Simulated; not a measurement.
# Ni4O4, a composed functional: a self-consistent calculation at fixed positions

Program: an electronic-structure code (development build), plane waves with its own PAW datasets. The cell is a slab in vacuum. It was generated, and needn't be a real material.

## Input

Lengths are in Å, energies in eV and positions fractional. Keys for the starting density, mixing and convergence are left out.

```yaml
crystal:
  lattice:
    - [3.022102, 0.0, 0.0]
    - [1.509345, 2.625567, 0.0]
    - [0.0, 0.0, 25.57418818]
  atoms:
    - { symbol: Ni, position: [0.797584, 0.711617, 0.3817183] }
    - { symbol: Ni, position: [0.086541, 0.100779, 0.48075572] }
    - { symbol: Ni, position: [0.431207, 0.377537, 0.57545103] }
    - { symbol: Ni, position: [0.78654, 0.745409, 0.66763363] }
    - { symbol: O, position: [0.085661, 0.107126, 0.33236637] }
    - { symbol: O, position: [0.418968, 0.381468, 0.42744202] }
    - { symbol: O, position: [0.790119, 0.687783, 0.52646242] }
    - { symbol: O, position: [0.053403, 0.090925, 0.62566066] }
kpoints:
  mp_grid: { grid: [7, 7, 1], shift: [0.0, 0.5, 0.0] }
magnetization:
  spin_polarized: false
scf:
  occupations: { method: fermi_dirac }
  lower_state_search: "off"
hamiltonian:
  pseudopotentials: { kind: paw }
  xc: { exchange: pbe, correlation: lda }
efield:
  axis: 3
  dipole_correction: true
  amplitude: 0.215
basis:
  ecutwfc: 420
```

## Result

- Free energy: -25774.2611 eV per cell, -3221.7826 eV per atom (its zero depends on the PAW datasets)
- Energy extrapolated to zero smearing: -25774.1041 eV per cell
- Valence electrons: 96
- k-points at the start of the run: 25
- Spin: not polarised

Electrons near each atom are the smooth valence density's integral over a sphere (radii in Å: Ni 1.38, O 0.95). The spheres may overlap, only waves up to 11 Å⁻¹ are summed, and the values aren't ionic charges.

| Atom | Electrons |
|---|---|
| Ni 1 | 17.49 |
| Ni 2 | 17.56 |
| Ni 3 | 17.48 |
| Ni 4 | 17.45 |
| O 5 | 5.37 |
| O 6 | 5.64 |
| O 7 | 5.65 |
| O 8 | 5.66 |

Long-wave Fourier components of the smooth valence density, as its integral over the cell times exp(-iG·r), in electrons:

| h k l | d, Å | Re | Im |
|---|---|---|---|
| 0 0 1 | 25.574 | -74.1 | 6.83 |
| 0 0 2 | 12.787 | 26.0 | -5.82 |
| 0 0 3 | 8.525 | 12.8 | -1.66 |
| 0 0 4 | 6.394 | -20.2 | 6.50 |
| 0 0 5 | 5.115 | 4.01 | -2.38 |
| 0 0 6 | 4.262 | 11.7 | -6.58 |
| 0 0 7 | 3.654 | -11.8 | 9.43 |
| 0 0 8 | 3.197 | 1.55 | 0.51 |
| 0 0 9 | 2.842 | 4.11 | -18.4 |
| 0 1 0 | 2.626 | -0.30 | 4.95 |
| 1 0 0 | 2.620 | 10.6 | 11.1 |
| 1 1 0 | 2.619 | -14.4 | -0.18 |
| 0 1 1 | 2.612 | -1.43 | -1.37 |
| 0 1 -1 | 2.612 | 2.68 | 4.44 |

This state isn't known to be the ground state.
